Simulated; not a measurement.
# NaCrS2, PBEsol: a self-consistent calculation at fixed positions

Program: an electronic-structure code (development build), plane waves with its own PAW datasets. The cell is strained, with displaced atoms. It was generated, and needn't be a real material.

## Input

Lengths are in Å, energies in eV and positions fractional. Keys for the starting density, mixing and convergence are left out.

```yaml
crystal:
  lattice:
    - [3.632273, -0.002073, -0.000516]
    - [-1.817932, 3.145981, 0.0027]
    - [-1.817672, 1.05447, 6.592957]
  atoms:
    - { symbol: Na, position: [0.504544, 0.504311, 0.507117] }
    - { symbol: Cr, position: [0.994044, 0.008923, 0.994436] }
    - { symbol: S, position: [0.2669, 0.727669, 0.79456] }
    - { symbol: S, position: [0.734062, 0.267292, 0.196627] }
kpoints:
  mp_grid: { grid: [6, 6, 3], shift: [0.5, 0.5, 0.0] }
magnetization:
  spin_polarized: false
scf:
  occupations: { method: fermi_dirac }
  lower_state_search: "off"
hamiltonian:
  pseudopotentials: { kind: paw }
  xc: pbesol
basis:
  ecutwfc: 420
```

## Result

- Free energy: -6597.2307 eV per cell, -1649.3077 eV per atom (its zero depends on the PAW datasets)
- Energy extrapolated to zero smearing: -6597.1200 eV per cell
- Valence electrons: 35
- k-points at the start of the run: 54
- Spin: not polarised

Electrons near each atom are the smooth valence density's integral over a sphere (radii in Å: Na 1.40, Cr 1.40, S 1.32). The spheres may overlap, only waves up to 11 Å⁻¹ are summed, and the values aren't ionic charges.

| Atom | Electrons |
|---|---|
| Na 1 | 8.28 |
| Cr 2 | 13.22 |
| S 3 | 5.33 |
| S 4 | 5.30 |

Long-wave Fourier components of the smooth valence density, as the integral over the cell of the density times exp(-iG·r), in electrons:

| h k l | d, Å | Re | Im |
|---|---|---|---|
| 0 0 1 | 6.592 | 7.54 | 0.89 |
| 0 0 2 | 3.296 | 11.7 | -0.21 |
| 1 -1 -1 | 3.108 | 2.36 | 0.30 |
| 1 0 0 | 3.105 | 2.23 | 0.55 |
| 0 1 0 | 3.105 | 2.10 | -0.36 |
| 0 1 1 | 2.998 | 10.8 | -0.92 |
| 1 -1 0 | 2.998 | 10.8 | 0.97 |
| 1 0 -1 | 2.996 | 10.8 | 0.30 |
| 1 -1 -2 | 2.656 | 18.6 | 0.48 |
| 1 0 1 | 2.654 | 18.5 | 0.25 |
| 0 1 -1 | 2.652 | 18.5 | -0.71 |
| 0 1 2 | 2.463 | 0.43 | 0.69 |
| 1 -1 1 | 2.461 | 0.19 | 1.31 |
| 1 0 -2 | 2.461 | 0.34 | -0.53 |

This state isn't known to be the ground state. Spin polarisation was switched off, and a magnetic state may lie much lower.
